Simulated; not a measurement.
# O2B, r2SCAN: a self-consistent calculation at fixed positions

Program: an electronic-structure code (development build), plane waves with its own PAW datasets. The system is an isolated atom, molecule or cluster in a periodic box.

## Input

Lengths are in Å, energies in eV and positions fractional. Keys for the starting density, mixing and convergence are left out.

```yaml
crystal:
  lattice:
    - [9.702194, 0.0, 0.0]
    - [0.0, 8.927034, 0.0]
    - [0.0, 0.0, 11.156456]
  atoms:
    - { symbol: O, position: [0.520084948, 0.47354481, 0.397713556], spin: 0.3333 }
    - { symbol: B, position: [0.550856731, 0.519334521, 0.510553157], spin: 0.3333 }
    - { symbol: O, position: [0.449143269, 0.52645519, 0.602286444], spin: 0.3333 }
kpoints:
  mp_grid: { grid: [1, 1, 1], shift: [0.0, 0.0, 0.0] }
magnetization:
  spin_polarized: true
scf:
  occupations: { method: gaussian, width: 0.0581 }
hamiltonian:
  pseudopotentials: { kind: paw }
  xc: r2scan
basis:
  ecutwfc: 500
```

## Result

- Free energy: -1289.4925 eV per cell, -429.8308 eV per atom (its zero depends on the PAW datasets)
- Energy extrapolated to zero smearing: -1289.4925 eV per cell
- Valence electrons: 15
- k-points at the start of the run: 1
- Spin: collinear
- Total spin moment of the cell: about 1.0 μB

Electrons near each atom are the smooth valence density's integral over a sphere (radii in Å: O 0.95, B 1.15). The spheres may overlap, only waves up to 11 Å⁻¹ are summed, and the values aren't ionic charges. The spin moments are the program's own, from other spheres that don't overlap.

| Atom | Electrons | Spin moment, μB |
|---|---|---|
| O 1 | 5.59 | 0.37 |
| B 2 | 3.97 | -0.07 |
| O 3 | 5.50 | 0.49 |

Long-wave Fourier components of the smooth valence density, as its integral over the cell times exp(-iG·r), in electrons:

| h k l | d, Å | Re | Im |
|---|---|---|---|
| 0 0 1 | 11.156 | -12.1 | 0.12 |
| 1 0 0 | 9.702 | -13.9 | -0.46 |
| 0 1 0 | 8.927 | -14.1 | 0.25 |
| 1 0 1 | 7.321 | 12.7 | 0.29 |
| 1 0 -1 | 7.321 | 9.65 | 0.20 |
| 0 1 1 | 6.970 | 10.1 | -0.34 |
| 0 1 -1 | 6.970 | 12.5 | -0.13 |
| 1 1 0 | 6.569 | 13.4 | 0.27 |
| 1 -1 0 | 6.569 | 12.7 | 0.63 |
| 1 1 1 | 5.661 | -11.1 | -0.02 |
| 1 1 -1 | 5.661 | -10.4 | -0.13 |
| 1 -1 1 | 5.661 | -12.7 | -0.58 |
| 1 -1 -1 | 5.661 | -7.67 | -0.28 |
| 0 0 2 | 5.578 | 5.04 | -0.20 |

This state isn't known to be the ground state.
